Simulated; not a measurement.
# HoCo2, a composed functional: a self-consistent calculation at fixed positions

Program: an electronic-structure code (development build), plane waves with its own PAW datasets. The cell is a known structure type with other elements put in, at an estimated volume. It was generated, and needn't be a real material.

## Input

Lengths are in Å, energies in eV and positions fractional. Keys for the starting density, mixing and convergence are left out.

```yaml
crystal:
  lattice:
    - [3.86073001, 0.0, 0.0]
    - [-1.930365, 3.34349301, 0.0]
    - [0.0, 0.0, 3.71624045]
  atoms:
    - { symbol: Ho, position: [0.0, 0.0, 0.0] }
    - { symbol: Co, position: [0.3333, 0.6667, 0.5] }
    - { symbol: Co, position: [0.6666, 0.3333, 0.5] }
kpoints:
  mp_grid: { grid: [5, 5, 5], shift: [0.0, 0.0, 0.0] }
magnetization:
  spin_polarized: false
scf:
  occupations: { method: fermi_dirac, width: 0.0232 }
  lower_state_search: "off"
hamiltonian:
  pseudopotentials: { kind: paw }
  xc:
    exchange: { pbe: { weight: 1.0, kappa: 0.573, mu: 0.1333 } }
    correlation: pbe
basis:
  ecutwfc: 420
```

## Result

- Free energy: -21383.2301 eV per cell, -7127.7434 eV per atom (its zero depends on the PAW datasets)
- Energy extrapolated to zero smearing: -21383.1929 eV per cell
- Valence electrons: 55
- k-points at the start of the run: 27
- Spin: not polarised

Electrons near each atom are the smooth valence density's integral over a sphere (radii in Å: Ho 1.40, Co 1.39). The spheres may overlap, only waves up to 11 Å⁻¹ are summed, and the values aren't ionic charges.

| Atom | Electrons |
|---|---|
| Ho 1 | 19.06 |
| Co 2 | 17.02 |
| Co 3 | 17.02 |

Long-wave Fourier components of the smooth valence density, as its integral over the cell times exp(-iG·r), in electrons:

| h k l | d, Å | Re | Im |
|---|---|---|---|
| 0 0 1 | 3.716 | -12.3 | 0.00 |
| 0 1 0 | 3.344 | 1.29 | 0.00 |
| 1 0 0 | 3.344 | 1.29 | 0.00 |
| 1 -1 0 | 3.344 | 1.29 | 0.00 |
| 0 1 1 | 2.486 | 22.9 | 0.00 |
| 0 1 -1 | 2.486 | 22.9 | 0.00 |
| 1 0 1 | 2.486 | 22.9 | 0.00 |
| 1 0 -1 | 2.486 | 22.9 | 0.00 |
| 1 -1 1 | 2.486 | 22.9 | 0.00 |
| 1 -1 -1 | 2.486 | 22.9 | 0.00 |
| 1 1 0 | 1.930 | 27.4 | 0.01 |
| 1 -2 0 | 1.930 | 27.4 | 0.01 |
| 2 -1 0 | 1.930 | 27.4 | 0.01 |
| 0 0 2 | 1.858 | 26.3 | 0.00 |

This state isn't known to be the ground state.
